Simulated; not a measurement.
# Ce2As2Cd2O2, PBE: a self-consistent calculation at fixed positions

Program: an electronic-structure code (development build), plane waves with its own PAW datasets. The cell is strained, with displaced atoms. It was generated, and needn't be a real material.

## Input

Lengths are in Å, energies in eV and positions fractional. Keys for the starting density, mixing and convergence are left out.

```yaml
crystal:
  lattice:
    - [4.001505, -0.051509, 0.032985]
    - [-0.051509, 4.073067, -0.036079]
    - [0.07219, -0.078961, 8.864222]
  atoms:
    - { symbol: Ce, position: [0.260168, 0.264192, 0.121821] }
    - { symbol: Ce, position: [0.738973, 0.743552, 0.874692] }
    - { symbol: As, position: [0.247587, 0.238736, 0.692389] }
    - { symbol: As, position: [0.749127, 0.753259, 0.301075] }
    - { symbol: Cd, position: [0.745432, 0.250018, 0.505772] }
    - { symbol: Cd, position: [0.24639, 0.74323, 0.498163] }
    - { symbol: O, position: [0.752195, 0.252486, 0.003385] }
    - { symbol: O, position: [0.240564, 0.751027, 0.001565] }
kpoints:
  mp_grid: { grid: [5, 5, 2], shift: [0.0, 0.5, 0.0] }
magnetization:
  spin_polarized: false
scf:
  occupations: { method: fermi_dirac }
  lower_state_search: "off"
hamiltonian:
  pseudopotentials: { kind: paw }
  xc: pbe
basis:
  ecutwfc: 420
```

## Result

- Free energy: -40515.0479 eV per cell, -5064.3810 eV per atom (its zero depends on the PAW datasets)
- Energy extrapolated to zero smearing: -40514.8066 eV per cell
- Valence electrons: 106
- k-points at the start of the run: 26
- Spin: not polarised

Electrons near each atom are the smooth valence density's integral over a sphere (radii in Å: Ce 1.40, As 1.40, Cd 1.40, O 0.95). The spheres may overlap, only waves up to 11 Å⁻¹ are summed, and the values aren't ionic charges.

| Atom | Electrons |
|---|---|
| Ce 1 | 9.52 |
| Ce 2 | 9.48 |
| As 3 | 14.26 |
| As 4 | 14.19 |
| Cd 5 | 19.00 |
| Cd 6 | 18.99 |
| O 7 | 5.75 |
| O 8 | 5.75 |

Long-wave Fourier components of the smooth valence density, as its integral over the cell times exp(-iG·r), in electrons:

| h k l | d, Å | Re | Im |
|---|---|---|---|
| 0 0 1 | 8.862 | -20.7 | 0.25 |
| 0 0 2 | 4.431 | 24.4 | -1.91 |
| 0 1 0 | 4.072 | -0.54 | 0.04 |
| 1 0 0 | 4.000 | -0.51 | 0.00 |
| 0 1 -1 | 3.725 | -13.8 | -0.40 |
| 0 1 1 | 3.676 | 13.2 | 1.10 |
| 1 0 1 | 3.668 | 12.0 | 0.52 |
| 1 0 -1 | 3.624 | -12.4 | 0.18 |
| 0 1 -2 | 3.025 | 22.2 | -0.59 |
| 1 0 2 | 2.993 | -20.4 | -0.89 |
| 0 1 2 | 2.972 | -24.5 | -0.84 |
| 0 0 3 | 2.954 | -6.76 | 1.42 |
| 1 0 -2 | 2.946 | 20.3 | -0.61 |
| 1 -1 0 | 2.890 | -6.78 | -0.47 |

This state isn't known to be the ground state.
